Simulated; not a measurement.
# Y2Ge2Al2, r2SCAN: a self-consistent calculation at fixed positions

Program: an electronic-structure code (development build), plane waves with its own PAW datasets. The cell is strained, with displaced atoms. It was generated, and needn't be a real material.

## Input

Lengths are in Å, energies in eV and positions fractional. Keys for the starting density, mixing and convergence are left out.

```yaml
crystal:
  lattice:
    - [4.089905, -0.066362, -0.0827]
    - [2.130477, -5.369272, -0.014423]
    - [0.117701, 0.029737, -5.846136]
  atoms:
    - { symbol: "Y", position: [0.272712, 0.397235, 0.779279] }
    - { symbol: "Y", position: [0.691177, 0.618883, 0.247962] }
    - { symbol: Ge, position: [0.574441, 0.81094, 0.747601] }
    - { symbol: Ge, position: [0.367139, 0.192912, 0.261256] }
    - { symbol: Al, position: [0.987357, 0.013855, 0.009447] }
    - { symbol: Al, position: [0.038047, 0.972037, 0.499613] }
kpoints:
  mp_grid: { grid: [5, 4, 3], shift: [0.0, 0.0, 0.0] }
magnetization:
  spin_polarized: false
scf:
  occupations: { method: fermi_dirac, width: 0.0303 }
  lower_state_search: "off"
hamiltonian:
  pseudopotentials: { kind: paw }
  xc: r2scan
basis:
  ecutwfc: 500
```

## Result

- Free energy: -17409.9437 eV per cell, -2901.6573 eV per atom (its zero depends on the PAW datasets)
- Energy extrapolated to zero smearing: -17409.9419 eV per cell
- Valence electrons: 56
- k-points at the start of the run: 31
- Spin: not polarised

Electrons near each atom are the smooth valence density's integral over a sphere (radii in Å: Y 1.40, Ge 1.40, Al 1.40). The spheres may overlap, only waves up to 11 Å⁻¹ are summed, and the values aren't ionic charges.

| Atom | Electrons |
|---|---|
| Y 1 | 8.84 |
| Y 2 | 8.87 |
| Ge 3 | 13.13 |
| Ge 4 | 13.13 |
| Al 5 | 2.07 |
| Al 6 | 2.10 |

Long-wave Fourier components of the smooth valence density, as its integral over the cell times exp(-iG·r), in electrons:

| h k l | d, Å | Re | Im |
|---|---|---|---|
| 0 0 1 | 5.842 | 0.64 | -0.26 |
| 0 1 0 | 5.334 | -0.32 | 0.71 |
| 0 1 -1 | 3.961 | 10.6 | -0.27 |
| 0 1 1 | 3.917 | -13.4 | -0.59 |
| 1 1 0 | 3.858 | -22.1 | -3.68 |
| 1 0 0 | 3.775 | -18.3 | -3.74 |
| 1 1 1 | 3.271 | 0.56 | 1.88 |
| 1 0 1 | 3.232 | -0.92 | -1.32 |
| 1 1 -1 | 3.170 | -0.20 | -0.46 |
| 1 0 -1 | 3.112 | 2.06 | 0.81 |
| 0 0 2 | 2.921 | -27.9 | 2.72 |
| 1 2 0 | 2.727 | 12.1 | 0.62 |
| 0 2 0 | 2.667 | -11.4 | 0.21 |
| 1 -1 0 | 2.640 | 12.3 | 2.09 |

This state isn't known to be the ground state.
